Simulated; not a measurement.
# Li2SnCu, r2SCAN: a self-consistent calculation at fixed positions

Program: an electronic-structure code (development build), plane waves with its own PAW datasets. The cell is a slab in vacuum. It was generated, and needn't be a real material.

## Input

Lengths are in Å, energies in eV and positions fractional. Keys for the starting density, mixing and convergence are left out.

```yaml
crystal:
  lattice:
    - [4.586226, 0.0, 0.0]
    - [2.503211, 3.904528, 0.0]
    - [0.0, 0.0, 19.67103694]
  atoms:
    - { symbol: Li, position: [0.600587, 0.643235, 0.46420126] }
    - { symbol: Sn, position: [0.259571, 0.329316, 0.56789263] }
    - { symbol: Cu, position: [0.925515, 0.996995, 0.52776541] }
    - { symbol: Li, position: [0.262699, 0.279641, 0.43210737] }
kpoints:
  mp_grid: { grid: [5, 5, 1], shift: [0.0, 0.0, 0.0] }
magnetization:
  spin_polarized: true
scf:
  occupations: { method: fermi_dirac, width: 0.0211 }
hamiltonian:
  pseudopotentials: { kind: paw }
  xc: r2scan
efield:
  axis: 3
  dipole_correction: true
basis:
  ecutwfc: 500
```

## Result

- Free energy: -13078.4010 eV per cell, -3269.6003 eV per atom (its zero depends on the PAW datasets)
- Energy extrapolated to zero smearing: -13078.3996 eV per cell
- Valence electrons: 39
- k-points at the start of the run: 13
- Spin: collinear
- Total spin moment of the cell: about 0.1 μB

Electrons near each atom are the smooth valence density's integral over a sphere (radii in Å: Li 1.40, Sn 1.40, Cu 1.40). The spheres may overlap, only waves up to 11 Å⁻¹ are summed, and the values aren't ionic charges. The spin moments are the program's own, from other spheres that don't overlap.

| Atom | Electrons | Spin moment, μB |
|---|---|---|
| Li 1 | 2.49 | 0.00 |
| Sn 2 | 12.13 | 0.02 |
| Cu 3 | 18.29 | 0.02 |
| Li 4 | 2.52 | 0.00 |

Long-wave Fourier components of the smooth valence density, as its integral over the cell times exp(-iG·r), in electrons:

| h k l | d, Å | Re | Im |
|---|---|---|---|
| 0 0 1 | 19.671 | -36.7 | 7.17 |
| 0 0 2 | 9.835 | 30.4 | -13.0 |
| 0 0 3 | 6.557 | -21.9 | 16.6 |
| 0 0 4 | 4.918 | 13.0 | -17.8 |
| 1 1 0 | 4.046 | 4.00 | 11.4 |
| 1 1 1 | 3.963 | -8.39 | -11.0 |
| 1 1 -1 | 3.963 | -1.03 | -10.5 |
| 0 0 5 | 3.934 | -5.16 | 16.9 |
| 0 1 0 | 3.905 | 9.77 | -8.71 |
| 1 0 0 | 3.861 | 12.0 | -3.28 |
| 0 1 1 | 3.830 | -6.96 | 8.99 |
| 0 1 -1 | 3.830 | -13.0 | 6.48 |
| 1 0 1 | 3.789 | -9.60 | 4.94 |
| 1 0 -1 | 3.789 | -14.0 | -0.28 |

This state isn't known to be the ground state.
